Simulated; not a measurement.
# Hg4Br4Ag4S4, r2SCAN: a self-consistent calculation at fixed positions

Program: an electronic-structure code (development build), plane waves with its own PAW datasets. The cell is strained, with displaced atoms. It was generated, and needn't be a real material.

## Input

Lengths are in Å, energies in eV and positions fractional. Keys for the starting density, mixing and convergence are left out.

```yaml
crystal:
  lattice:
    - [9.401069, -0.10728, -0.255186]
    - [-0.051827, 4.589316, 0.128233]
    - [-0.249314, 0.259328, 9.338306]
  atoms:
    - { symbol: Hg, position: [0.203028, 0.514453, 0.755062] }
    - { symbol: Hg, position: [0.743075, 0.52438, 0.228847] }
    - { symbol: Br, position: [0.259454, 0.97816, 0.994495] }
    - { symbol: Br, position: [0.713363, 0.083567, 0.019549] }
    - { symbol: Br, position: [0.231832, 0.987254, 0.47598] }
    - { symbol: Br, position: [0.734189, 0.972714, 0.525024] }
    - { symbol: Ag, position: [0.102028, 0.078261, 0.211843] }
    - { symbol: Ag, position: [0.436273, 0.042702, 0.213655] }
    - { symbol: Ag, position: [0.573114, 0.046097, 0.794205] }
    - { symbol: Ag, position: [0.880294, 0.002551, 0.824787] }
    - { symbol: S, position: [0.996302, 0.508972, 0.776632] }
    - { symbol: S, position: [0.493483, 0.497343, 0.721423] }
    - { symbol: S, position: [0.536821, 0.446299, 0.238489] }
    - { symbol: S, position: [0.003043, 0.469609, 0.265789] }
    - { symbol: Hg, position: [0.972922, 0.469242, 0.488153] }
    - { symbol: Hg, position: [0.505481, 0.526346, 0.500066] }
kpoints:
  mp_grid: { grid: [2, 4, 2], shift: [0.5, 0.0, 0.5] }
magnetization:
  spin_polarized: false
scf:
  occupations: { method: cold, width: 0.022 }
  lower_state_search: "off"
hamiltonian:
  pseudopotentials: { kind: paw }
  xc: r2scan
basis:
  ecutwfc: 500
```

## Result

- Free energy: -100520.2576 eV per cell, -6282.5161 eV per atom (its zero depends on the PAW datasets)
- Energy extrapolated to zero smearing: -100520.2576 eV per cell
- Valence electrons: 208
- k-points at the start of the run: 8
- Spin: not polarised

Electrons near each atom are the smooth valence density's integral over a sphere (radii in Å: Hg 1.40, Br 1.40, Ag 1.40, S 1.32). The spheres may overlap, only waves up to 11 Å⁻¹ are summed, and the values aren't ionic charges.

| Atom | Electrons |
|---|---|
| Hg 1 | 18.91 |
| Hg 2 | 19.04 |
| Br 3 | 6.14 |
| Br 4 | 6.26 |
| Br 5 | 6.09 |
| Br 6 | 6.09 |
| Ag 7 | 18.22 |
| Ag 8 | 18.27 |
| Ag 9 | 18.19 |
| Ag 10 | 18.01 |
| S 11 | 5.93 |
| S 12 | 5.75 |
| S 13 | 6.29 |
| S 14 | 5.86 |
| Hg 15 | 18.74 |
| Hg 16 | 18.85 |

Long-wave Fourier components of the smooth valence density, as its integral over the cell times exp(-iG·r), in electrons:

| h k l | d, Å | Re | Im |
|---|---|---|---|
| 1 0 0 | 9.389 | -2.39 | 8.04 |
| 0 0 1 | 9.318 | -13.2 | -3.54 |
| 1 0 -1 | 6.796 | -0.15 | -1.28 |
| 1 0 1 | 6.446 | 1.38 | 4.45 |
| 2 0 0 | 4.695 | 25.9 | -11.9 |
| 0 0 2 | 4.659 | -47.9 | 5.25 |
| 0 1 0 | 4.583 | -1.45 | -15.5 |
| 2 0 -1 | 4.285 | -25.5 | 1.13 |
| 1 0 -2 | 4.264 | 11.3 | -6.37 |
| 0 1 1 | 4.205 | 36.3 | -5.15 |
| 1 -1 0 | 4.152 | -7.71 | 0.35 |
| 2 0 1 | 4.106 | -26.0 | -4.37 |
| 1 0 2 | 4.088 | -8.72 | 12.8 |
| 1 1 0 | 4.086 | -11.1 | -3.99 |

This state isn't known to be the ground state.
